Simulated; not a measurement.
# SrRuO3, HSE06: a self-consistent calculation at fixed positions

Program: an electronic-structure code (development build), plane waves with its own PAW datasets. The cell is a known structure type with other elements put in, at an estimated volume. It was generated, and needn't be a real material.

## Input

Lengths are in Å, energies in eV and positions fractional. Keys for the starting density, mixing and convergence are left out.

```yaml
crystal:
  lattice:
    - [3.857437, 0.0, 0.0]
    - [0.0, 3.857437, 0.0]
    - [0.0, 0.0, 3.857437]
  atoms:
    - { symbol: Sr, position: [0.0, 0.0, 0.0] }
    - { symbol: Ru, position: [0.5, 0.5, 0.5] }
    - { symbol: O, position: [0.5, 0.5, 0.0] }
    - { symbol: O, position: [0.0, 0.5, 0.5] }
    - { symbol: O, position: [0.5, 0.0, 0.5] }
kpoints:
  mp_grid: { grid: [3, 3, 3], shift: [0, 0, 0] }
magnetization:
  spin_polarized: false
scf:
  occupations: { method: fermi_dirac, width: 0.0695 }
hamiltonian:
  pseudopotentials: { kind: paw }
  xc: hse06
basis:
  ecutwfc: 420
```

## Result

The hybrid ran on the mesh above. Its free energy and density were then corrected to a 5×5×5 mesh, by adding the change that a PBE run showed between the two meshes.

- Free energy: -11129.5151 eV per cell, -2225.9030 eV per atom (its zero depends on the PAW datasets)
- Valence electrons: 44
- k-points at the start of the run: 4
- Spin: not polarised

Electrons near each atom are the smooth valence density's integral over a sphere (radii in Å: Sr 1.40, Ru 1.40, O 0.95). The spheres may overlap, only waves up to 11 Å⁻¹ are summed, and the values aren't ionic charges.

| Atom | Electrons |
|---|---|
| Sr 1 | 8.06 |
| Ru 2 | 16.21 |
| O 3 | 5.82 |
| O 4 | 5.82 |
| O 5 | 5.82 |

Long-wave Fourier components of the smooth valence density, as its integral over the cell times exp(-iG·r), in electrons:

| h k l | d, Å | Re | Im |
|---|---|---|---|
| 0 0 1 | 3.857 | -10.5 | 0.00 |
| 0 1 0 | 3.857 | -10.5 | 0.00 |
| 1 0 0 | 3.857 | -10.5 | 0.00 |
| 0 1 1 | 2.728 | 8.49 | 0.00 |
| 0 1 -1 | 2.728 | 8.49 | 0.00 |
| 1 0 1 | 2.728 | 8.49 | 0.00 |
| 1 0 -1 | 2.728 | 8.49 | 0.00 |
| 1 1 0 | 2.728 | 8.49 | 0.00 |
| 1 -1 0 | 2.728 | 8.49 | 0.00 |
| 1 1 1 | 2.227 | 6.60 | 0.00 |
| 1 1 -1 | 2.227 | 6.60 | 0.00 |
| 1 -1 1 | 2.227 | 6.60 | 0.00 |
| 1 -1 -1 | 2.227 | 6.60 | 0.00 |
| 0 0 2 | 1.929 | 16.0 | 0.00 |

This state isn't known to be the ground state.
